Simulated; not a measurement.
# Tb2Si4Au4, r2SCAN +U: a self-consistent calculation at fixed positions

Program: an electronic-structure code (development build), plane waves with its own PAW datasets. The cell is a known structure type with other elements put in, at an estimated volume. It was generated, and needn't be a real material.

## Input

Lengths are in Å, energies in eV and positions fractional. Keys for the starting density, mixing and convergence are left out.

```yaml
crystal:
  lattice:
    - [0.0, 8.46528336, 0.0]
    - [4.23264168, 0.0, 0.0]
    - [2.11632134, 2.11632134, -5.01169212]
  atoms:
    - { symbol: Tb, position: [0.0, 0.0, 0.0], spin: 6.0 }
    - { symbol: Tb, position: [0.5, 0.0, 0.0], spin: -6.0 }
    - { symbol: Si, position: [0.195, 0.39, 0.22], spin: 0.0 }
    - { symbol: Si, position: [0.695, 0.39, 0.22], spin: 0.0 }
    - { symbol: Si, position: [0.305, 0.61, 0.78], spin: 0.0 }
    - { symbol: Si, position: [0.805, 0.61, 0.78], spin: 0.0 }
    - { symbol: Au, position: [0.375, 0.25, 0.5], spin: 0.0 }
    - { symbol: Au, position: [0.875, 0.25, 0.5], spin: 0.0 }
    - { symbol: Au, position: [0.125, 0.75, 0.5], spin: 0.0 }
    - { symbol: Au, position: [0.625, 0.75, 0.5], spin: 0.0 }
kpoints:
  mp_grid: { grid: [3, 5, 4], shift: [0.5, 0.0, 0.0] }
magnetization:
  spin_polarized: true
scf:
  occupations: { method: fermi_dirac }
hamiltonian:
  pseudopotentials: { kind: paw }
  xc: r2scan
  hubbard: { projectors: atomic, sites: [{ species: Tb, l: f, u_eff: 4.46 }] }
basis:
  ecutwfc: 500
```

## Result

- Free energy: -75129.6308 eV per cell, -7512.9631 eV per atom (its zero depends on the PAW datasets)
- Energy extrapolated to zero smearing: -75129.5915 eV per cell
- Valence electrons: 130
- k-points at the start of the run: 31
- Spin: collinear
- Total spin moment of the cell: about 0.0 μB

Electrons near each atom are the smooth valence density's integral over a sphere (radii in Å: Tb 1.40, Si 1.40, Au 1.40). The spheres may overlap, only waves up to 11 Å⁻¹ are summed, and the values aren't ionic charges. The spin moments are the program's own, from other spheres that don't overlap.

| Atom | Electrons | Spin moment, μB |
|---|---|---|
| Tb 1 | 16.63 | 6.13 |
| Tb 2 | 16.63 | -6.13 |
| Si 3 | 3.74 | 0.00 |
| Si 4 | 3.74 | 0.00 |
| Si 5 | 3.74 | 0.00 |
| Si 6 | 3.74 | 0.00 |
| Au 7 | 18.12 | 0.00 |
| Au 8 | 18.12 | 0.00 |
| Au 9 | 18.12 | 0.00 |
| Au 10 | 18.12 | 0.00 |

Long-wave Fourier components of the smooth valence density, as its integral over the cell times exp(-iG·r), in electrons:

| h k l | d, Å | Re | Im |
|---|---|---|---|
| 0 0 1 | 5.012 | -30.6 | 0.00 |
| 2 0 1 | 3.899 | 21.3 | 0.00 |
| 0 1 0 | 3.899 | 21.3 | 0.00 |
| 0 1 1 | 3.899 | 21.3 | 0.00 |
| 2 0 0 | 3.899 | 21.3 | 0.00 |
| 2 -1 0 | 2.993 | -19.8 | 0.00 |
| 2 1 1 | 2.993 | -19.8 | 0.00 |
| 2 0 2 | 2.623 | 21.5 | 0.00 |
| 0 1 2 | 2.623 | 21.5 | 0.00 |
| 0 1 -1 | 2.623 | 21.5 | 0.00 |
| 2 0 -1 | 2.623 | 21.5 | 0.00 |
| 2 1 2 | 2.570 | 60.6 | 0.00 |
| 2 -1 1 | 2.570 | 60.6 | 0.00 |
| 2 1 0 | 2.570 | 60.6 | 0.00 |

This state isn't known to be the ground state. An open f shell has many self-consistent states, and a run often ends in a higher one.
